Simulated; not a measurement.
# B4Co2Sc4, r2SCAN: a self-consistent calculation at fixed positions

Program: an electronic-structure code (development build), plane waves with its own PAW datasets. The cell is a known structure type with other elements put in, at an estimated volume. It was generated, and needn't be a real material.

## Input

Lengths are in Å, energies in eV and positions fractional. Keys for the starting density, mixing and convergence are left out.

```yaml
crystal:
  lattice:
    - [5.867838, 0.0, 0.0]
    - [0.0, 5.867838, 0.0]
    - [0.0, 0.0, 3.260826]
  atoms:
    - { symbol: B, position: [0.394, 0.894, 0.0] }
    - { symbol: B, position: [0.106, 0.394, 0.0] }
    - { symbol: B, position: [0.606, 0.106, 0.0] }
    - { symbol: B, position: [0.894, 0.606, 0.0] }
    - { symbol: Co, position: [0.0, 0.0, 0.0] }
    - { symbol: Co, position: [0.5, 0.5, 0.0] }
    - { symbol: Sc, position: [0.183, 0.683, 0.5] }
    - { symbol: Sc, position: [0.317, 0.183, 0.5] }
    - { symbol: Sc, position: [0.817, 0.317, 0.5] }
    - { symbol: Sc, position: [0.683, 0.817, 0.5] }
kpoints:
  mp_grid: { grid: [3, 3, 6], shift: [0.5, 0.5, 0.5] }
magnetization:
  spin_polarized: false
scf:
  occupations: { method: fermi_dirac }
  lower_state_search: "off"
hamiltonian:
  pseudopotentials: { kind: paw }
  xc: r2scan
basis:
  ecutwfc: 500
```

## Result

- Free energy: -19455.8977 eV per cell, -1945.5898 eV per atom (its zero depends on the PAW datasets)
- Energy extrapolated to zero smearing: -19455.8421 eV per cell
- Valence electrons: 90
- k-points at the start of the run: 9
- Spin: not polarised

Electrons near each atom are the smooth valence density's integral over a sphere (radii in Å: B 1.15, Co 1.39, Sc 1.40). The spheres may overlap, only waves up to 11 Å⁻¹ are summed, and the values aren't ionic charges.

| Atom | Electrons |
|---|---|
| B 1 | 3.10 |
| B 2 | 3.10 |
| B 3 | 3.10 |
| B 4 | 3.10 |
| Co 5 | 16.92 |
| Co 6 | 16.92 |
| Sc 7 | 10.07 |
| Sc 8 | 10.07 |
| Sc 9 | 10.07 |
| Sc 10 | 10.07 |

Long-wave Fourier components of the smooth valence density, as its integral over the cell times exp(-iG·r), in electrons:

| h k l | d, Å | Re | Im |
|---|---|---|---|
| 1 1 0 | 4.149 | 18.3 | 0.00 |
| 1 -1 0 | 4.149 | 18.3 | 0.00 |
| 0 0 1 | 3.261 | 5.46 | 0.00 |
| 0 2 0 | 2.934 | 9.67 | 0.00 |
| 2 0 0 | 2.934 | 9.67 | 0.00 |
| 1 2 0 | 2.624 | -12.5 | 0.00 |
| 1 -2 0 | 2.624 | 12.5 | 0.00 |
| 2 1 0 | 2.624 | 12.5 | 0.00 |
| 2 -1 0 | 2.624 | -12.5 | 0.00 |
| 1 1 1 | 2.564 | 24.1 | 0.00 |
| 1 1 -1 | 2.564 | 24.1 | 0.00 |
| 1 -1 1 | 2.564 | 24.1 | 0.00 |
| 1 -1 -1 | 2.564 | 24.1 | 0.00 |
| 0 2 1 | 2.181 | 33.3 | 0.00 |

This state isn't known to be the ground state.
